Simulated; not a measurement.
# SnTiFe2, revPBE: a self-consistent calculation at fixed positions

Program: an electronic-structure code (development build), plane waves with its own PAW datasets. The cell is a known structure type with other elements put in, at an estimated volume. It was generated, and needn't be a real material.

## Input

Lengths are in Å, energies in eV and positions fractional. Keys for the starting density, mixing and convergence are left out.

```yaml
crystal:
  lattice:
    - [0.0, 3.016139, 3.016139]
    - [3.016139, 0.0, 3.016139]
    - [3.016139, 3.016139, 0.0]
  atoms:
    - { symbol: Sn, position: [0.0, 0.0, 0.0] }
    - { symbol: Ti, position: [0.5, 0.5, 0.5] }
    - { symbol: Fe, position: [0.25, 0.25, 0.25], spin: 3.71, spin_axis: [0.0, 0.0, 1.0] }
    - { symbol: Fe, position: [0.75, 0.75, 0.75], spin: 3.71, spin_axis: [0.86603, 0.0, 0.5] }
kpoints:
  mp_grid: { grid: [5, 5, 5], shift: [0.0, 0.0, 0.0] }
magnetization:
  noncollinear: true
  spin_orbit: false
scf:
  occupations: { method: fermi_dirac }
hamiltonian:
  pseudopotentials: { kind: paw }
  xc: revpbe
basis:
  ecutwfc: 420
```

## Result

The moments were held by a constraint that the input above leaves out: spin_locking {"lock_directions": true}.

- Free energy: -17501.7853 eV per cell, -4375.4463 eV per atom (its zero depends on the PAW datasets)
- Energy extrapolated to zero smearing: -17501.7700 eV per cell
- Valence electrons: 58
- k-points at the start of the run: 10
- Spin: spinor wavefunctions, with every site's spin moment under 0.01 μB

Electrons near each atom are the smooth valence density's integral over a sphere (radii in Å: Sn 1.40, Ti 1.40, Fe 1.40). The spheres may overlap, only waves up to 11 Å⁻¹ are summed, and the values aren't ionic charges.

| Atom | Electrons |
|---|---|
| Sn 1 | 12.72 |
| Ti 2 | 11.18 |
| Fe 3 | 15.99 |
| Fe 4 | 15.99 |

Long-wave Fourier components of the smooth valence density, as its integral over the cell times exp(-iG·r), in electrons:

| h k l | d, Å | Re | Im |
|---|---|---|---|
| 0 0 1 | 3.483 | 1.03 | 0.00 |
| 0 1 0 | 3.483 | 1.03 | 0.00 |
| 1 0 0 | 3.483 | 1.03 | 0.00 |
| 1 1 1 | 3.483 | 1.03 | 0.00 |
| 0 1 1 | 3.016 | -7.53 | 0.00 |
| 1 0 1 | 3.016 | -7.53 | 0.00 |
| 1 1 0 | 3.016 | -7.53 | 0.00 |
| 0 1 -1 | 2.133 | 28.7 | 0.00 |
| 1 0 -1 | 2.133 | 28.7 | 0.00 |
| 1 1 2 | 2.133 | 28.7 | 0.00 |
| 1 -1 0 | 2.133 | 28.7 | 0.00 |
| 1 2 1 | 2.133 | 28.7 | 0.00 |
| 2 1 1 | 2.133 | 28.7 | 0.00 |
| 0 1 2 | 1.819 | 0.37 | 0.00 |
